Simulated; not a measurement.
# Y2Ge2Be2, a composed functional: a self-consistent calculation at fixed positions

Program: an electronic-structure code (development build), plane waves with its own PAW datasets. The cell is a known structure type with other elements put in, at an estimated volume, with no exact symmetry. It was generated, and needn't be a real material.

## Input

Lengths are in Å, energies in eV and positions fractional. Keys for the starting density, mixing and convergence are left out.

```yaml
crystal:
  lattice:
    - [3.88690087, 0.01645982, 0.00364769]
    - [1.92223774, -4.89779536, -0.06466808]
    - [-0.00519169, -0.07342925, -5.49045965]
  atoms:
    - { symbol: "Y", position: [0.299888, 0.39982, 0.756915] }
    - { symbol: "Y", position: [0.705471, 0.592537, 0.263617] }
    - { symbol: Ge, position: [0.576106, 0.805709, 0.743738] }
    - { symbol: Ge, position: [0.382312, 0.216984, 0.260521] }
    - { symbol: Be, position: [0.992958, 0.992957, 0.015601] }
    - { symbol: Be, position: [0.006447, 0.002109, 0.482456] }
kpoints:
  mp_grid: { grid: [5, 4, 4], shift: [0.0, 0.0, 0.0] }
magnetization:
  spin_polarized: false
scf:
  occupations: { method: tetrahedron }
  lower_state_search: "off"
hamiltonian:
  pseudopotentials: { kind: paw }
  xc: { exchange: { pbe: 0.28, slater: 0.72 }, correlation: lda }
basis:
  ecutwfc: 420
```

## Result

- Free energy: -16251.6445 eV per cell, -2708.6074 eV per atom (its zero depends on the PAW datasets)
- Valence electrons: 54
- k-points at the start of the run: 42
- Spin: not polarised

Electrons near each atom are the smooth valence density's integral over a sphere (radii in Å: Y 1.40, Ge 1.40, Be 1.31). The spheres may overlap, only waves up to 11 Å⁻¹ are summed, and the values aren't ionic charges.

| Atom | Electrons |
|---|---|
| Y 1 | 9.03 |
| Y 2 | 9.10 |
| Ge 3 | 13.18 |
| Ge 4 | 13.25 |
| Be 5 | 1.65 |
| Be 6 | 1.75 |

Long-wave Fourier components of the smooth valence density, as its integral over the cell times exp(-iG·r), in electrons:

| h k l | d, Å | Re | Im |
|---|---|---|---|
| 0 0 1 | 5.489 | -1.66 | -0.27 |
| 0 1 0 | 4.905 | -4.14 | -0.73 |
| 0 1 1 | 3.707 | -13.4 | 1.35 |
| 1 0 0 | 3.624 | -19.5 | -2.25 |
| 0 1 -1 | 3.609 | 13.2 | -1.58 |
| 1 1 0 | 3.603 | -18.7 | -1.00 |
| 1 0 -1 | 3.041 | 1.79 | 1.46 |
| 1 1 1 | 3.024 | 3.10 | 1.14 |
| 1 0 1 | 3.008 | -0.14 | -2.14 |
| 1 1 -1 | 3.001 | -1.43 | 0.12 |
| 0 0 2 | 2.744 | -26.8 | 1.72 |
| 1 -1 0 | 2.513 | 12.7 | 0.86 |
| 1 2 0 | 2.492 | 13.9 | 0.19 |
| 0 2 0 | 2.452 | -11.1 | 2.21 |

This state isn't known to be the ground state.
